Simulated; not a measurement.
# RuCl3NH3, a composed functional: a self-consistent calculation at fixed positions

Program: an electronic-structure code (development build), plane waves with its own PAW datasets. The system is an isolated atom, molecule or cluster in a periodic box.

## Input

Lengths are in Å, energies in eV and positions fractional. Keys for the starting density, mixing and convergence are left out.

```yaml
crystal:
  lattice:
    - [15.66824, 0.0, 0.0]
    - [0.0, 13.078236, 0.0]
    - [0.0, 0.0, 15.93459]
  atoms:
    - { symbol: Ru, position: [0.499706535, 0.523088239, 0.488800719] }
    - { symbol: Cl, position: [0.345282858, 0.473417309, 0.467079352] }
    - { symbol: Cl, position: [0.511032883, 0.567718557, 0.339511401] }
    - { symbol: Cl, position: [0.654717142, 0.586337583, 0.509419894] }
    - { symbol: "N", position: [0.491028951, 0.488351803, 0.625096359] }
    - { symbol: H, position: [0.512233729, 0.413662417, 0.635847162] }
    - { symbol: H, position: [0.531504559, 0.5356454, 0.660488599] }
    - { symbol: H, position: [0.432001373, 0.497311493, 0.648615659] }
kpoints:
  mp_grid: { grid: [1, 1, 1], shift: [0.0, 0.0, 0.0] }
magnetization:
  spin_polarized: false
scf:
  occupations: { method: fermi_dirac }
  lower_state_search: "off"
hamiltonian:
  pseudopotentials: { kind: paw }
  xc: { exchange: r2scan, correlation: pbe }
basis:
  ecutwfc: 500
```

## Result

- Free energy: -9574.2741 eV per cell, -1196.7843 eV per atom (its zero depends on the PAW datasets)
- Energy extrapolated to zero smearing: -9574.1087 eV per cell
- Valence electrons: 45
- k-points at the start of the run: 1
- Spin: not polarised

Electrons near each atom are the smooth valence density's integral over a sphere (radii in Å: Ru 1.40, Cl 1.28, N 1.02, H 0.66). The spheres may overlap, only waves up to 11 Å⁻¹ are summed, and the values aren't ionic charges.

| Atom | Electrons |
|---|---|
| Ru 1 | 14.49 |
| Cl 2 | 6.11 |
| Cl 3 | 6.11 |
| Cl 4 | 6.10 |
| N 5 | 5.46 |
| H 6 | 0.90 |
| H 7 | 0.90 |
| H 8 | 0.98 |

Long-wave Fourier components of the smooth valence density, as its integral over the cell times exp(-iG·r), in electrons:

| h k l | d, Å | Re | Im |
|---|---|---|---|
| 0 0 1 | 15.935 | -38.1 | -2.49 |
| 1 0 0 | 15.668 | -37.7 | 0.07 |
| 0 1 0 | 13.078 | -41.5 | 6.88 |
| 1 0 1 | 11.172 | 30.4 | 1.92 |
| 1 0 -1 | 11.172 | 32.0 | -2.06 |
| 0 1 1 | 10.109 | 37.7 | -3.68 |
| 0 1 -1 | 10.109 | 32.7 | -7.52 |
| 1 1 0 | 10.040 | 31.0 | -4.95 |
| 1 -1 0 | 10.040 | 39.1 | 6.37 |
| 1 1 1 | 8.495 | -27.2 | 2.47 |
| 1 1 -1 | 8.495 | -23.5 | 5.08 |
| 1 -1 1 | 8.495 | -29.6 | -6.70 |
| 1 -1 -1 | 8.495 | -36.3 | -3.52 |
| 0 0 2 | 7.967 | 23.3 | 2.60 |

This state isn't known to be the ground state.
